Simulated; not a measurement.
# In4Nd4Ni4, a composed functional: a self-consistent calculation at fixed positions

Program: an electronic-structure code (development build), plane waves with its own PAW datasets. The cell is a known structure type with other elements put in, at an estimated volume. It was generated, and needn't be a real material.

## Input

Lengths are in Å, energies in eV and positions fractional. Keys for the starting density, mixing and convergence are left out.

```yaml
crystal:
  lattice:
    - [7.375172, 0.0, 0.0]
    - [0.0, 4.545925, 0.0]
    - [0.0, 0.0, 7.777911]
  atoms:
    - { symbol: In, position: [0.301, 0.25, 0.41] }
    - { symbol: In, position: [0.199, 0.75, 0.91] }
    - { symbol: In, position: [0.801, 0.25, 0.09] }
    - { symbol: In, position: [0.699, 0.75, 0.59] }
    - { symbol: Nd, position: [0.0, 0.25, 0.7] }
    - { symbol: Nd, position: [0.5, 0.75, 0.2] }
    - { symbol: Nd, position: [0.5, 0.25, 0.8] }
    - { symbol: Nd, position: [0.0, 0.75, 0.3] }
    - { symbol: Ni, position: [0.199, 0.25, 0.09] }
    - { symbol: Ni, position: [0.301, 0.75, 0.59] }
    - { symbol: Ni, position: [0.699, 0.25, 0.41] }
    - { symbol: Ni, position: [0.801, 0.75, 0.91] }
kpoints:
  mp_grid: { grid: [3, 4, 3], shift: [0.0, 0.0, 0.5] }
magnetization:
  spin_polarized: false
scf:
  occupations: { method: fermi_dirac }
  lower_state_search: "off"
hamiltonian:
  pseudopotentials: { kind: paw }
  xc: { exchange: { pbe: 0.29, slater: 0.71 }, correlation: lyp }
basis:
  ecutwfc: 420
```

## Result

- Free energy: -73475.7274 eV per cell, -6122.9773 eV per atom (its zero depends on the PAW datasets)
- Energy extrapolated to zero smearing: -73474.4956 eV per cell
- Valence electrons: 180
- k-points at the start of the run: 12
- Spin: not polarised

Electrons near each atom are the smooth valence density's integral over a sphere (radii in Å: In 1.40, Nd 1.40, Ni 1.38). The spheres may overlap, only waves up to 11 Å⁻¹ are summed, and the values aren't ionic charges.

| Atom | Electrons |
|---|---|
| In 1 | 11.70 |
| In 2 | 11.70 |
| In 3 | 11.70 |
| In 4 | 11.70 |
| Nd 5 | 11.52 |
| Nd 6 | 11.52 |
| Nd 7 | 11.52 |
| Nd 8 | 11.52 |
| Ni 9 | 17.48 |
| Ni 10 | 17.48 |
| Ni 11 | 17.48 |
| Ni 12 | 17.48 |

Long-wave Fourier components of the smooth valence density, as the integral over the cell of the density times exp(-iG·r), in electrons:

| h k l | d, Å | Re | Im |
|---|---|---|---|
| 1 0 1 | 5.352 | 15.7 | 0.00 |
| 1 0 -1 | 5.352 | 15.7 | 0.00 |
| 0 1 1 | 3.925 | -19.6 | 0.00 |
| 0 1 -1 | 3.925 | 19.6 | 0.00 |
| 0 0 2 | 3.889 | 13.7 | 0.00 |
| 2 0 0 | 3.688 | -43.6 | 0.00 |
| 1 1 1 | 3.465 | -19.3 | 0.00 |
| 1 1 -1 | 3.465 | -19.3 | 0.00 |
| 1 -1 1 | 3.465 | 19.3 | 0.00 |
| 1 -1 -1 | 3.465 | 19.3 | 0.00 |
| 1 0 2 | 3.440 | -20.7 | 0.00 |
| 1 0 -2 | 3.440 | 20.7 | 0.00 |
| 2 0 1 | 3.332 | -7.71 | 0.00 |
| 2 0 -1 | 3.332 | 7.71 | 0.00 |

This state isn't known to be the ground state. Spin polarisation was switched off, and a magnetic state may lie much lower.
